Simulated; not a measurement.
# Cu4Nd2, r2SCAN +U: a self-consistent calculation at fixed positions

Program: an electronic-structure code (development build), plane waves with its own PAW datasets. The cell is strained, with displaced atoms. It was generated, and needn't be a real material.

## Input

Lengths are in Å, energies in eV and positions fractional. Keys for the starting density, mixing and convergence are left out.

```yaml
crystal:
  lattice:
    - [-2.226095, 3.684025, 3.89839]
    - [4.324547, -0.01459, -0.061598]
    - [2.202692, 3.536855, -3.772722]
  atoms:
    - { symbol: Cu, position: [0.226607, 0.192624, 0.870474], spin: 1.0 }
    - { symbol: Cu, position: [0.631905, 0.137064, 0.340582], spin: 1.0 }
    - { symbol: Cu, position: [0.79288, 0.781474, 0.15385], spin: 1.0 }
    - { symbol: Cu, position: [0.38238, 0.830424, 0.69359], spin: 1.0 }
    - { symbol: Nd, position: [0.80791, 0.56831, 0.751293], spin: 3.0 }
    - { symbol: Nd, position: [0.203275, 0.385715, 0.311838], spin: 3.0 }
kpoints:
  mp_grid: { grid: [4, 5, 4], shift: [0.0, 0.5, 0.5] }
magnetization:
  spin_polarized: true
scf:
  occupations: { method: fermi_dirac }
hamiltonian:
  pseudopotentials: { kind: paw }
  xc: r2scan
  hubbard:
    projectors: all-electron-ortho-atomic
    sites:
      - { species: Cu, l: d, u: 5.45, j: 0.88 }
      - { species: Nd, l: f, u: 8.23, j: 0.6 }
basis:
  ecutwfc: 500
```

## Result

- Free energy: -41214.8822 eV per cell, -6869.1470 eV per atom (its zero depends on the PAW datasets)
- Energy extrapolated to zero smearing: -41214.8199 eV per cell
- Valence electrons: 104
- k-points at the start of the run: 40
- Spin: collinear
- Total spin moment of the cell: about 6.8 μB

Electrons near each atom are the smooth valence density's integral over a sphere (radii in Å: Cu 1.40, Nd 1.40). The spheres may overlap, only waves up to 11 Å⁻¹ are summed, and the values aren't ionic charges. The spin moments are the program's own, from other spheres that don't overlap.

| Atom | Electrons | Spin moment, μB |
|---|---|---|
| Cu 1 | 18.59 | 0.00 |
| Cu 2 | 18.67 | 0.00 |
| Cu 3 | 18.58 | 0.00 |
| Cu 4 | 18.69 | 0.00 |
| Nd 5 | 11.45 | 3.07 |
| Nd 6 | 11.41 | 3.09 |

Long-wave Fourier components of the smooth valence density, as its integral over the cell times exp(-iG·r), in electrons:

| h k l | d, Å | Re | Im |
|---|---|---|---|
| 1 0 0 | 5.328 | -10.6 | 0.43 |
| 0 0 1 | 5.146 | 2.53 | 0.77 |
| 1 -1 -1 | 3.804 | 20.9 | -2.30 |
| 1 0 -1 | 3.802 | -16.1 | 1.42 |
| 1 -1 0 | 3.719 | 4.32 | -0.63 |
| 0 1 0 | 3.714 | 13.3 | 0.59 |
| 0 1 1 | 3.699 | -8.20 | 0.64 |
| 1 0 1 | 3.609 | 42.1 | -4.75 |
| 2 -1 -1 | 2.716 | -17.9 | 2.14 |
| 2 0 0 | 2.664 | -33.6 | 3.69 |
| 1 -1 -2 | 2.659 | 6.16 | 1.09 |
| 2 -1 0 | 2.648 | 36.5 | -7.39 |
| 1 1 0 | 2.643 | -27.8 | -1.14 |
| 0 1 -1 | 2.605 | 4.24 | 2.72 |

This state isn't known to be the ground state. An open f shell has many self-consistent states, and a run often ends in a higher one.
